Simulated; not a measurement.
# Si, a composed functional: a self-consistent calculation at fixed positions

Program: an electronic-structure code (development build), plane waves with its own PAW datasets. The system is an isolated atom, molecule or cluster in a periodic box.

## Input

Lengths are in Å, energies in eV and positions fractional. Keys for the starting density, mixing and convergence are left out.

```yaml
crystal:
  lattice:
    - [10.834596, 0.0, 0.0]
    - [0.0, 10.834596, 0.0]
    - [0.0, 0.0, 10.834596]
  atoms:
    - { symbol: Si, position: [0.5, 0.5, 0.5], spin: 2.0 }
kpoints:
  mp_grid: { grid: [1, 1, 1], shift: [0, 0, 0] }
magnetization:
  spin_polarized: true
scf:
  occupations: { method: fermi_dirac, width: 0.0457 }
hamiltonian:
  pseudopotentials: { kind: paw }
  xc:
    exchange: hjs_pbesol
    correlation: pbesol
    exx: { coeff: 0.233, omega: 0.238 }
basis:
  ecutwfc: 420
```

## Result

- Free energy: -621.0502 eV per cell, -621.0502 eV per atom (its zero depends on the PAW datasets)
- Energy extrapolated to zero smearing: -621.0502 eV per cell
- Valence electrons: 4
- k-points at the start of the run: 1
- Spin: collinear
- Total spin moment of the cell: about 2.0 μB

Electrons near each atom are the smooth valence density's integral over a sphere (radii in Å: Si 1.40). The spheres may overlap, only waves up to 11 Å⁻¹ are summed, and the values aren't ionic charges. The spin moments are the program's own, from other spheres that don't overlap.

| Atom | Electrons | Spin moment, μB |
|---|---|---|
| Si 1 | 2.56 | 2.00 |

Long-wave Fourier components of the smooth valence density, as its integral over the cell times exp(-iG·r), in electrons:

| h k l | d, Å | Re | Im |
|---|---|---|---|
| 0 0 1 | 10.835 | -3.60 | 0.00 |
| 0 1 0 | 10.835 | -3.59 | 0.00 |
| 1 0 0 | 10.835 | -3.54 | 0.00 |
| 0 1 1 | 7.661 | 3.12 | 0.00 |
| 0 1 -1 | 7.661 | 3.36 | 0.00 |
| 1 0 1 | 7.661 | 3.23 | 0.00 |
| 1 0 -1 | 7.661 | 3.14 | 0.00 |
| 1 1 0 | 7.661 | 3.14 | 0.00 |
| 1 -1 0 | 7.661 | 3.23 | 0.00 |
| 1 1 1 | 6.255 | -2.76 | 0.00 |
| 1 1 -1 | 6.255 | -2.90 | 0.00 |
| 1 -1 1 | 6.255 | -3.06 | 0.00 |
| 1 -1 -1 | 6.255 | -2.76 | 0.00 |
| 0 0 2 | 5.417 | 2.63 | 0.00 |

This state isn't known to be the ground state.
